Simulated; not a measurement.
# Zn2Al4O8, r2SCAN: a self-consistent calculation at fixed positions

Program: an electronic-structure code (development build), plane waves with its own PAW datasets. The cell matches entry 9006209 of the Crystallography Open Database, at 1.022 times its volume per atom.

## Input

Lengths are in Å, energies in eV and positions fractional. Keys for the starting density, mixing and convergence are left out.

```yaml
crystal:
  lattice:
    - [0.0, 4.07282831, 4.07282831]
    - [4.07282831, 0.0, 4.07282831]
    - [4.07282831, 4.07282831, 0.0]
  atoms:
    - { symbol: Zn, position: [0.125, 0.125, 0.125] }
    - { symbol: Zn, position: [0.875, 0.875, 0.875] }
    - { symbol: Al, position: [0.5, 0.5, 0.5] }
    - { symbol: Al, position: [0.0, 0.5, 0.5] }
    - { symbol: Al, position: [0.5, 0.5, 0.0] }
    - { symbol: Al, position: [0.5, 0.0, 0.5] }
    - { symbol: O, position: [0.264, 0.264, 0.264] }
    - { symbol: O, position: [0.292, 0.736, 0.736] }
    - { symbol: O, position: [0.264, 0.264, 0.708] }
    - { symbol: O, position: [0.736, 0.292, 0.736] }
    - { symbol: O, position: [0.708, 0.264, 0.264] }
    - { symbol: O, position: [0.736, 0.736, 0.736] }
    - { symbol: O, position: [0.264, 0.708, 0.264] }
    - { symbol: O, position: [0.736, 0.736, 0.292] }
kpoints:
  mp_grid: { grid: [4, 4, 4], shift: [0.0, 0.0, 0.0] }
magnetization:
  spin_polarized: false
scf:
  occupations: { method: fermi_dirac }
  lower_state_search: "off"
hamiltonian:
  pseudopotentials: { kind: paw }
  xc: r2scan
basis:
  ecutwfc: 500
```

## Result

- Free energy: -13381.3473 eV per cell, -955.8105 eV per atom (its zero depends on the PAW datasets)
- Energy extrapolated to zero smearing: -13381.3473 eV per cell
- Valence electrons: 84
- k-points at the start of the run: 8
- Spin: not polarised

Electrons near each atom are the smooth valence density's integral over a sphere (radii in Å: Zn 1.40, Al 1.40, O 0.95). The spheres may overlap, only waves up to 11 Å⁻¹ are summed, and the values aren't ionic charges.

| Atom | Electrons |
|---|---|
| Zn 1 | 11.87 |
| Zn 2 | 11.87 |
| Al 3 | 3.67 |
| Al 4 | 3.67 |
| Al 5 | 3.67 |
| Al 6 | 3.67 |
| O 7 | 5.89 |
| O 8 | 5.89 |
| O 9 | 5.89 |
| O 10 | 5.89 |
| O 11 | 5.89 |
| O 12 | 5.89 |
| O 13 | 5.89 |
| O 14 | 5.89 |

Long-wave Fourier components of the smooth valence density, as its integral over the cell times exp(-iG·r), in electrons:

| h k l | d, Å | Re | Im |
|---|---|---|---|
| 0 0 1 | 4.703 | 5.70 | 0.00 |
| 0 1 0 | 4.703 | 5.70 | 0.00 |
| 1 0 0 | 4.703 | 5.70 | 0.00 |
| 1 1 1 | 4.703 | -5.70 | 0.00 |
| 0 1 -1 | 2.880 | 17.6 | 0.00 |
| 1 0 -1 | 2.880 | 17.6 | 0.00 |
| 1 1 2 | 2.880 | -17.6 | 0.00 |
| 1 2 1 | 2.880 | -17.6 | 0.00 |
| 1 -1 0 | 2.880 | 17.6 | 0.00 |
| 2 1 1 | 2.880 | -17.6 | 0.00 |
| 0 1 2 | 2.456 | -9.42 | 0.00 |
| 0 2 1 | 2.456 | -9.42 | 0.00 |
| 1 0 2 | 2.456 | -9.42 | 0.00 |
| 1 1 -1 | 2.456 | 9.42 | 0.00 |

This state isn't known to be the ground state.
